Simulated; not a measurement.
# PdCl3FTl2, PBE: a self-consistent calculation at fixed positions

Program: an electronic-structure code (development build), plane waves with its own PAW datasets. The cell is a crystal's, with a point defect. It was generated, and needn't be a real material.

## Input

Lengths are in Å, energies in eV and positions fractional. Keys for the starting density, mixing and convergence are left out.

```yaml
crystal:
  lattice:
    - [7.115843, 0.050894, 0.000704]
    - [0.050894, 6.874111, -0.00536]
    - [0.000421, -0.003204, 4.196873]
  atoms:
    - { symbol: Pd, position: [0.002671, 0.988554, 0.036882] }
    - { symbol: Cl, position: [0.247728, 0.243034, 0.023604] }
    - { symbol: Cl, position: [0.765642, 0.227836, 0.984802] }
    - { symbol: F, position: [0.775438, 0.780547, 0.936351] }
    - { symbol: Cl, position: [0.242413, 0.795906, 0.018714] }
    - { symbol: Tl, position: [0.988582, 0.516651, 0.474389] }
    - { symbol: Tl, position: [0.52236, 0.012139, 0.515344] }
kpoints:
  mp_grid: { grid: [3, 3, 4], shift: [0.5, 0.0, 0.0] }
magnetization:
  spin_polarized: false
scf:
  occupations: { method: fermi_dirac }
  lower_state_search: "off"
hamiltonian:
  pseudopotentials: { kind: paw }
  xc: pbe
total_charge: -1
basis:
  ecutwfc: 420
```

## Result

- Free energy: -33906.7381 eV per cell, -4843.8197 eV per atom (its zero depends on the PAW datasets)
- Energy extrapolated to zero smearing: -33906.6857 eV per cell
- Valence electrons: 73
- k-points at the start of the run: 19
- Spin: not polarised

Electrons near each atom are the smooth valence density's integral over a sphere (radii in Å: Pd 1.40, Cl 1.28, F 0.96, Tl 1.40). The spheres may overlap, only waves up to 11 Å⁻¹ are summed, and the values aren't ionic charges.

| Atom | Electrons |
|---|---|
| Pd 1 | 17.46 |
| Cl 2 | 6.22 |
| Cl 3 | 6.28 |
| F 4 | 6.63 |
| Cl 5 | 6.39 |
| Tl 6 | 11.12 |
| Tl 7 | 11.15 |

Long-wave Fourier components of the smooth valence density, as its integral over the cell times exp(-iG·r), in electrons:

| h k l | d, Å | Re | Im |
|---|---|---|---|
| 1 0 0 | 7.115 | 18.7 | 2.54 |
| 0 1 0 | 6.874 | 20.6 | 1.78 |
| 1 1 0 | 4.980 | -5.32 | 4.13 |
| 1 -1 0 | 4.908 | -3.02 | -2.90 |
| 0 0 1 | 4.197 | 16.5 | -2.24 |
| 1 0 1 | 3.615 | 10.3 | -5.53 |
| 1 0 -1 | 3.615 | 18.3 | 3.90 |
| 0 1 -1 | 3.584 | 17.2 | 2.27 |
| 0 1 1 | 3.579 | 13.9 | 1.04 |
| 2 0 0 | 3.558 | 10.3 | 0.63 |
| 0 2 0 | 3.437 | 11.0 | 1.97 |
| 1 1 -1 | 3.211 | 26.0 | 3.56 |
| 1 1 1 | 3.208 | 24.3 | -4.27 |
| 1 -1 1 | 3.192 | 27.2 | -1.14 |

This state isn't known to be the ground state.
